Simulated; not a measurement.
# Sn8Ru2Li2, PBE: a self-consistent calculation at fixed positions

Program: an electronic-structure code (development build), plane waves with its own PAW datasets. The cell is strained, with displaced atoms. It was generated, and needn't be a real material.

## Input

Lengths are in Å, energies in eV and positions fractional. Keys for the starting density, mixing and convergence are left out.

```yaml
crystal:
  lattice:
    - [-0.046282, 6.512647, -0.091714]
    - [6.604825, -0.046282, 0.017073]
    - [3.264881, 3.310485, -5.527574]
  atoms:
    - { symbol: Sn, position: [0.707276, 0.513966, 0.28194] }
    - { symbol: Sn, position: [0.518692, 0.016026, 0.270721] }
    - { symbol: Sn, position: [0.019513, 0.2086, 0.266049] }
    - { symbol: Sn, position: [0.193467, 0.714193, 0.272963] }
    - { symbol: Sn, position: [0.807695, 0.297524, 0.731563] }
    - { symbol: Sn, position: [0.974136, 0.783483, 0.742296] }
    - { symbol: Sn, position: [0.470204, 0.965669, 0.717927] }
    - { symbol: Sn, position: [0.2975, 0.479819, 0.734692] }
    - { symbol: Ru, position: [0.243866, 0.254675, 0.51011] }
    - { symbol: Ru, position: [0.760621, 0.745217, 0.509306] }
    - { symbol: Li, position: [0.010707, 0.99597, 0.990606] }
    - { symbol: Li, position: [0.490986, 0.501495, 0.989314] }
kpoints:
  mp_grid: { grid: [3, 3, 4], shift: [0.0, 0.5, 0.0] }
magnetization:
  spin_polarized: false
scf:
  occupations: { method: fermi_dirac }
  lower_state_search: "off"
hamiltonian:
  pseudopotentials: { kind: paw }
  xc: pbe
basis:
  ecutwfc: 420
```

## Result

- Free energy: -60362.6229 eV per cell, -5030.2186 eV per atom (its zero depends on the PAW datasets)
- Energy extrapolated to zero smearing: -60362.5419 eV per cell
- Valence electrons: 150
- k-points at the start of the run: 19
- Spin: not polarised

Electrons near each atom are the smooth valence density's integral over a sphere (radii in Å: Sn 1.40, Ru 1.40, Li 1.40). The spheres may overlap, only waves up to 11 Å⁻¹ are summed, and the values aren't ionic charges.

| Atom | Electrons |
|---|---|
| Sn 1 | 12.35 |
| Sn 2 | 12.32 |
| Sn 3 | 12.34 |
| Sn 4 | 12.38 |
| Sn 5 | 12.36 |
| Sn 6 | 12.35 |
| Sn 7 | 12.35 |
| Sn 8 | 12.37 |
| Ru 9 | 15.25 |
| Ru 10 | 15.34 |
| Li 11 | 3.00 |
| Li 12 | 2.98 |

Long-wave Fourier components of the smooth valence density, as its integral over the cell times exp(-iG·r), in electrons:

| h k l | d, Å | Re | Im |
|---|---|---|---|
| 0 1 0 | 5.671 | -1.62 | 1.31 |
| 1 0 1 | 5.670 | 1.23 | -0.82 |
| 0 1 1 | 5.647 | -0.54 | -2.01 |
| 1 0 0 | 5.532 | 3.16 | -0.61 |
| 0 0 1 | 5.489 | -34.3 | 2.11 |
| 1 -1 0 | 4.669 | 3.41 | -0.98 |
| 1 1 1 | 4.604 | 7.08 | -0.28 |
| 1 -1 1 | 3.599 | -15.9 | 3.03 |
| 1 1 2 | 3.556 | -17.4 | 6.99 |
| 1 -1 -1 | 3.516 | -12.4 | -1.46 |
| 1 1 0 | 3.499 | -15.5 | -1.81 |
| 0 2 1 | 3.302 | -2.78 | -1.66 |
| 2 0 1 | 3.255 | -6.04 | -1.79 |
| 1 0 2 | 3.229 | -2.24 | 1.85 |

This state isn't known to be the ground state.
